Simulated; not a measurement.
# Cd3SbSe4, revPBE: a self-consistent calculation at fixed positions

Program: an electronic-structure code (development build), plane waves with its own PAW datasets. The cell is a known structure type with other elements put in, at an estimated volume, with no exact symmetry. It was generated, and needn't be a real material.

## Input

Lengths are in Å, energies in eV and positions fractional. Keys for the starting density, mixing and convergence are left out.

```yaml
crystal:
  lattice:
    - [0.08472842, 6.11870975, -0.01836316]
    - [6.06759966, 0.08472842, -0.03108994]
    - [3.10713938, 3.12001459, -5.92739402]
  atoms:
    - { symbol: Cd, position: [0.466334, 0.523784, 0.964241] }
    - { symbol: Sb, position: [0.016129, 0.00465, 0.977879] }
    - { symbol: Se, position: [0.664675, 0.659336, 0.230072] }
    - { symbol: Se, position: [0.347874, 0.826036, 0.786583] }
    - { symbol: Se, position: [0.130155, 0.134372, 0.276207] }
    - { symbol: Se, position: [0.883035, 0.3928, 0.790274] }
    - { symbol: Cd, position: [0.701456, 0.274068, 0.486754] }
    - { symbol: Cd, position: [0.224735, 0.699954, 0.533223] }
kpoints:
  mp_grid: { grid: [4, 4, 3], shift: [0.5, 0.5, 0.0] }
magnetization:
  spin_polarized: false
scf:
  occupations: { method: fermi_dirac, width: 0.0101 }
hamiltonian:
  pseudopotentials: { kind: paw }
  xc: revpbe
basis:
  ecutwfc: 420
```

## Result

- Free energy: -53162.9553 eV per cell, -6645.3694 eV per atom (its zero depends on the PAW datasets)
- Energy extrapolated to zero smearing: -53162.9542 eV per cell
- Valence electrons: 139
- k-points at the start of the run: 24
- Spin: not polarised

Electrons near each atom are the smooth valence density's integral over a sphere (radii in Å: Cd 1.40, Sb 1.40, Se 1.40). The spheres may overlap, only waves up to 11 Å⁻¹ are summed, and the values aren't ionic charges.

| Atom | Electrons |
|---|---|
| Cd 1 | 19.21 |
| Sb 2 | 13.26 |
| Se 3 | 15.24 |
| Se 4 | 15.69 |
| Se 5 | 15.04 |
| Se 6 | 15.33 |
| Cd 7 | 18.73 |
| Cd 8 | 18.89 |

Long-wave Fourier components of the smooth valence density, as its integral over the cell times exp(-iG·r), in electrons:

| h k l | d, Å | Re | Im |
|---|---|---|---|
| 0 0 1 | 5.902 | 1.09 | 7.36 |
| 1 0 1 | 5.444 | 6.18 | -2.85 |
| 1 0 0 | 5.418 | -2.35 | -5.73 |
| 0 1 1 | 5.418 | -8.15 | -2.12 |
| 0 1 0 | 5.373 | -15.6 | 6.53 |
| 1 1 1 | 4.368 | -5.02 | 2.27 |
| 1 -1 0 | 4.248 | -3.97 | 1.17 |
| 1 1 2 | 3.531 | 66.1 | 58.2 |
| 1 1 0 | 3.492 | 49.1 | -36.5 |
| 1 -1 -1 | 3.453 | 47.1 | 52.5 |
| 1 -1 1 | 3.443 | 40.9 | -35.3 |
| 1 0 2 | 3.318 | -9.68 | -2.94 |
| 0 1 2 | 3.317 | 3.32 | -4.11 |
| 1 0 -1 | 3.300 | -11.6 | -0.18 |

This state isn't known to be the ground state.
